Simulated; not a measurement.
# Bi4FeSe7, r2SCAN with spin-orbit coupling: a self-consistent calculation at fixed positions

Program: an electronic-structure code (development build), plane waves with its own PAW datasets. The cell is a known structure type with other elements put in, at an estimated volume. It was generated, and needn't be a real material.

## Input

Lengths are in Å, energies in eV and positions fractional. Keys for the starting density, mixing and convergence are left out.

```yaml
crystal:
  lattice:
    - [0.0, 4.098777, 0.0]
    - [6.591248, -2.049388, 0.0]
    - [3.032622, 0.0, -11.82843]
  atoms:
    - { symbol: Bi, position: [0.12117, 0.24234, 0.07517] }
    - { symbol: Bi, position: [0.87883, 0.75766, 0.92483] }
    - { symbol: Bi, position: [0.32044, 0.64088, 0.33851] }
    - { symbol: Bi, position: [0.67956, 0.35912, 0.66149] }
    - { symbol: Fe, position: [0.0, 0.0, 0.5] }
    - { symbol: Se, position: [0.9703, 0.9406, 0.3067] }
    - { symbol: Se, position: [0.0297, 0.0594, 0.6933] }
    - { symbol: Se, position: [0.2552, 0.5104, 0.8564] }
    - { symbol: Se, position: [0.7448, 0.4896, 0.1436] }
    - { symbol: Se, position: [0.3536, 0.7072, 0.5475] }
    - { symbol: Se, position: [0.6464, 0.2928, 0.4525] }
    - { symbol: Se, position: [0.5, 0.0, 0.0] }
kpoints:
  mp_grid: { grid: [5, 3, 2], shift: [0.0, 0.0, 0.5] }
magnetization:
  noncollinear: true
  spin_orbit: true
scf:
  occupations: { method: methfessel_paxton, width: 0.0908 }
hamiltonian:
  pseudopotentials: { kind: paw_fr }
  xc: r2scan
basis:
  ecutwfc: 500
```

## Result

- Free energy: -92320.0998 eV per cell, -7693.3416 eV per atom (its zero depends on the PAW datasets)
- Energy extrapolated to zero smearing: -92320.0998 eV per cell
- Valence electrons: 188
- k-points at the start of the run: 15
- Spin: spinor wavefunctions, with every site's spin moment under 0.01 μB

Electrons near each atom are the smooth valence density's integral over a sphere (radii in Å: Bi 1.40, Fe 1.40, Se 1.40). The spheres may overlap, only waves up to 11 Å⁻¹ are summed, and the values aren't ionic charges.

| Atom | Electrons |
|---|---|
| Bi 1 | 12.70 |
| Bi 2 | 12.70 |
| Bi 3 | 12.72 |
| Bi 4 | 12.72 |
| Fe 5 | 15.26 |
| Se 6 | 15.03 |
| Se 7 | 15.03 |
| Se 8 | 14.98 |
| Se 9 | 14.98 |
| Se 10 | 14.99 |
| Se 11 | 14.99 |
| Se 12 | 15.02 |

Long-wave Fourier components of the smooth valence density, as its integral over the cell times exp(-iG·r), in electrons:

| h k l | d, Å | Re | Im |
|---|---|---|---|
| 0 0 1 | 11.828 | -11.0 | 0.00 |
| 0 1 0 | 6.385 | 4.80 | 0.00 |
| 0 1 1 | 6.312 | -5.33 | 0.00 |
| 0 0 2 | 5.914 | 27.7 | 0.00 |
| 0 1 -1 | 5.113 | -15.4 | 0.00 |
| 0 1 2 | 5.002 | -12.0 | 0.00 |
| 0 0 3 | 3.943 | 5.89 | 0.00 |
| 1 0 0 | 3.903 | 14.8 | 0.00 |
| 1 -1 0 | 3.903 | 14.8 | 0.00 |
| 0 1 -2 | 3.884 | 37.7 | 0.00 |
| 0 1 3 | 3.804 | -6.83 | 0.00 |
| 1 -1 -1 | 3.793 | 5.62 | 0.00 |
| 1 0 1 | 3.793 | 5.62 | 0.00 |
| 1 0 -1 | 3.625 | -12.0 | 0.00 |

A later search on this cell and these settings reached a state 115 meV per atom lower, so the state above isn't the ground state.
